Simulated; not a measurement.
# F2Au2Na2, PBE: a self-consistent calculation at fixed positions

Program: an electronic-structure code (development build), plane waves with its own PAW datasets. The cell is a known structure type with other elements put in, then strained and with its atoms displaced. It was generated, and needn't be a real material.

## Input

Lengths are in Å, energies in eV and positions fractional. Keys for the starting density, mixing and convergence are left out.

```yaml
crystal:
  lattice:
    - [4.079645, 0.0119, 0.005483]
    - [-2.029517, 3.512938, 0.025619]
    - [0.010184, 0.060827, 7.638752]
  atoms:
    - { symbol: F, position: [0.304458, 0.659015, 0.787191] }
    - { symbol: F, position: [0.645177, 0.325033, 0.27697] }
    - { symbol: Au, position: [0.343287, 0.711615, 0.27063] }
    - { symbol: Au, position: [0.645348, 0.312795, 0.764142] }
    - { symbol: Na, position: [0.967501, 0.96482, 0.966131] }
    - { symbol: Na, position: [0.057328, 0.991888, 0.486828] }
kpoints:
  mp_grid: { grid: [5, 5, 3], shift: [0.0, 0.0, 0.0] }
magnetization:
  spin_polarized: false
scf:
  occupations: { method: fermi_dirac }
  lower_state_search: "off"
hamiltonian:
  pseudopotentials: { kind: paw }
  xc: pbe
basis:
  ecutwfc: 420
```

## Result

- Free energy: -30886.5271 eV per cell, -5147.7545 eV per atom (its zero depends on the PAW datasets)
- Energy extrapolated to zero smearing: -30886.5009 eV per cell
- Valence electrons: 70
- k-points at the start of the run: 38
- Spin: not polarised

Electrons near each atom are the smooth valence density's integral over a sphere (radii in Å: F 0.96, Au 1.40, Na 1.40). The spheres may overlap, only waves up to 11 Å⁻¹ are summed, and the values aren't ionic charges.

| Atom | Electrons |
|---|---|
| F 1 | 6.62 |
| F 2 | 6.63 |
| Au 3 | 17.75 |
| Au 4 | 17.76 |
| Na 5 | 8.31 |
| Na 6 | 8.34 |

Long-wave Fourier components of the smooth valence density, as its integral over the cell times exp(-iG·r), in electrons:

| h k l | d, Å | Re | Im |
|---|---|---|---|
| 0 0 1 | 7.638 | -0.46 | 1.09 |
| 0 0 2 | 3.819 | -24.6 | 15.0 |
| 1 0 0 | 3.538 | -7.55 | -2.50 |
| 1 -1 0 | 3.521 | -8.14 | -5.38 |
| 0 1 0 | 3.518 | -0.21 | 2.27 |
| 1 0 1 | 3.223 | -10.6 | 5.68 |
| 0 1 1 | 3.215 | 13.0 | -0.94 |
| 1 -1 -1 | 3.204 | -9.66 | 0.19 |
| 1 0 -1 | 3.198 | 11.5 | 2.32 |
| 1 -1 1 | 3.190 | 10.8 | 4.51 |
| 0 1 -1 | 3.176 | -14.1 | 1.86 |
| 1 0 2 | 2.609 | 28.7 | -1.11 |
| 0 1 2 | 2.609 | 20.5 | 1.95 |
| 1 -1 -2 | 2.596 | 27.8 | 0.86 |

This state isn't known to be the ground state.
